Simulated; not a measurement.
# Mg2Fe4O8, PBE: a self-consistent calculation at fixed positions

Program: an electronic-structure code (development build), plane waves with its own PAW datasets. The cell matches entry 1011245 of the Crystallography Open Database, at 1.001 times its volume per atom.

## Input

Lengths are in Å, energies in eV and positions fractional. Keys for the starting density, mixing and convergence are left out.

```yaml
crystal:
  lattice:
    - [0.0, 4.181005, 4.181005]
    - [4.181005, 0.0, 4.181005]
    - [4.181005, 4.181005, 0.0]
  atoms:
    - { symbol: Mg, position: [0.0, 0.0, 0.0] }
    - { symbol: Mg, position: [0.25, 0.25, 0.25] }
    - { symbol: Fe, position: [0.625, 0.625, 0.625] }
    - { symbol: Fe, position: [0.125, 0.625, 0.625] }
    - { symbol: Fe, position: [0.625, 0.625, 0.125] }
    - { symbol: Fe, position: [0.625, 0.125, 0.625] }
    - { symbol: O, position: [0.375, 0.375, 0.375] }
    - { symbol: O, position: [0.375, 0.875, 0.875] }
    - { symbol: O, position: [0.375, 0.375, 0.875] }
    - { symbol: O, position: [0.875, 0.375, 0.875] }
    - { symbol: O, position: [0.875, 0.375, 0.375] }
    - { symbol: O, position: [0.875, 0.875, 0.875] }
    - { symbol: O, position: [0.375, 0.875, 0.375] }
    - { symbol: O, position: [0.875, 0.875, 0.375] }
kpoints:
  mp_grid: { grid: [4, 4, 4], shift: [0.0, 0.0, 0.0] }
magnetization:
  spin_polarized: false
scf:
  occupations: { method: fermi_dirac }
  lower_state_search: "off"
hamiltonian:
  pseudopotentials: { kind: paw }
  xc: pbe
basis:
  ecutwfc: 420
```

## Result

- Free energy: -26306.8643 eV per cell, -1879.0617 eV per atom (its zero depends on the PAW datasets)
- Energy extrapolated to zero smearing: -26306.5133 eV per cell
- Valence electrons: 132
- k-points at the start of the run: 8
- Spin: not polarised

Electrons near each atom are the smooth valence density's integral over a sphere (radii in Å: Mg 1.40, Fe 1.40, O 0.95). The spheres may overlap, only waves up to 11 Å⁻¹ are summed, and the values aren't ionic charges.

| Atom | Electrons |
|---|---|
| Mg 1 | 10.98 |
| Mg 2 | 10.98 |
| Fe 3 | 15.72 |
| Fe 4 | 15.72 |
| Fe 5 | 15.72 |
| Fe 6 | 15.72 |
| O 7 | 5.65 |
| O 8 | 5.65 |
| O 9 | 5.65 |
| O 10 | 5.65 |
| O 11 | 5.65 |
| O 12 | 5.65 |
| O 13 | 5.65 |
| O 14 | 5.65 |

Long-wave Fourier components of the smooth valence density, as its integral over the cell times exp(-iG·r), in electrons:

| h k l | d, Å | Re | Im |
|---|---|---|---|
| 0 0 1 | 4.828 | -10.9 | 10.9 |
| 0 1 0 | 4.828 | -10.9 | 10.9 |
| 1 0 0 | 4.828 | -10.9 | 10.9 |
| 1 1 1 | 4.828 | -10.9 | -10.9 |
| 0 1 -1 | 2.956 | 14.1 | 0.00 |
| 1 0 -1 | 2.956 | 14.1 | 0.00 |
| 1 1 2 | 2.956 | 14.1 | 0.00 |
| 1 2 1 | 2.956 | 14.1 | 0.00 |
| 1 -1 0 | 2.956 | 14.1 | 0.00 |
| 2 1 1 | 2.956 | 14.1 | 0.00 |
| 0 1 2 | 2.521 | 21.0 | 21.0 |
| 0 2 1 | 2.521 | 21.0 | 21.0 |
| 1 0 2 | 2.521 | 21.0 | 21.0 |
| 1 1 -1 | 2.521 | 21.0 | -21.0 |

This state isn't known to be the ground state.
